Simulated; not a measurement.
# FeF6Rb2Na, r2SCAN: a self-consistent calculation at fixed positions

Program: an electronic-structure code (development build), plane waves with its own PAW datasets. The cell is a slab in vacuum. It was generated, and needn't be a real material.

## Input

Lengths are in Å, energies in eV and positions fractional. Keys for the starting density, mixing and convergence are left out.

```yaml
crystal:
  lattice:
    - [5.961525, 0.0, 0.0]
    - [3.099007, 5.258332, 0.0]
    - [0.0, 0.0, 20.82981621]
  atoms:
    - { symbol: Fe, position: [0.337052, 0.318169, 0.59193111] }
    - { symbol: F, position: [0.265876, 0.771645, 0.40813422] }
    - { symbol: F, position: [0.395879, 0.484822, 0.54736637] }
    - { symbol: F, position: [0.998035, 0.485031, 0.5427066] }
    - { symbol: F, position: [0.771305, 0.85083, 0.42573632] }
    - { symbol: F, position: [0.820309, 0.220985, 0.40806889] }
    - { symbol: F, position: [0.413912, 0.050011, 0.54660415] }
    - { symbol: Rb, position: [0.360036, 0.27148, 0.42508876] }
    - { symbol: Rb, position: [0.94003, 0.969809, 0.5412507] }
    - { symbol: Na, position: [0.595303, 0.628931, 0.47620537] }
kpoints:
  mp_grid: { grid: [4, 4, 1], shift: [0.0, 0.0, 0.0] }
magnetization:
  spin_polarized: false
scf:
  occupations: { method: fermi_dirac, width: 0.0415 }
  lower_state_search: "off"
hamiltonian:
  pseudopotentials: { kind: paw }
  xc: r2scan
efield:
  axis: 3
  dipole_correction: true
basis:
  ecutwfc: 500
```

## Result

- Free energy: -17387.6773 eV per cell, -1738.7677 eV per atom (its zero depends on the PAW datasets)
- Energy extrapolated to zero smearing: -17387.6467 eV per cell
- Valence electrons: 85
- k-points at the start of the run: 10
- Spin: not polarised

Electrons near each atom are the smooth valence density's integral over a sphere (radii in Å: Fe 1.40, F 0.96, Rb 1.40, Na 1.40). The spheres may overlap, only waves up to 11 Å⁻¹ are summed, and the values aren't ionic charges.

| Atom | Electrons |
|---|---|
| Fe 1 | 17.38 |
| F 2 | 6.56 |
| F 3 | 6.95 |
| F 4 | 6.67 |
| F 5 | 6.60 |
| F 6 | 6.54 |
| F 7 | 6.77 |
| Rb 8 | 7.49 |
| Rb 9 | 7.45 |
| Na 10 | 8.30 |

Long-wave Fourier components of the smooth valence density, as its integral over the cell times exp(-iG·r), in electrons:

| h k l | d, Å | Re | Im |
|---|---|---|---|
| 0 0 1 | 20.830 | -76.4 | 0.49 |
| 0 0 2 | 10.415 | 53.6 | -1.61 |
| 0 0 3 | 6.943 | -23.8 | 3.81 |
| 0 1 0 | 5.258 | -6.42 | -10.1 |
| 1 1 0 | 5.236 | -5.67 | 15.8 |
| 0 0 4 | 5.207 | -4.23 | -7.00 |
| 1 0 0 | 5.136 | -12.8 | -11.4 |
| 0 1 1 | 5.098 | 13.9 | 2.69 |
| 0 1 -1 | 5.098 | -1.82 | 12.9 |
| 1 1 1 | 5.078 | -1.15 | -21.3 |
| 1 1 -1 | 5.078 | 11.9 | -5.04 |
| 1 0 1 | 4.987 | 20.4 | 6.72 |
| 1 0 -1 | 4.987 | 2.55 | 11.8 |
| 0 1 2 | 4.694 | -18.4 | 6.56 |

This state isn't known to be the ground state.
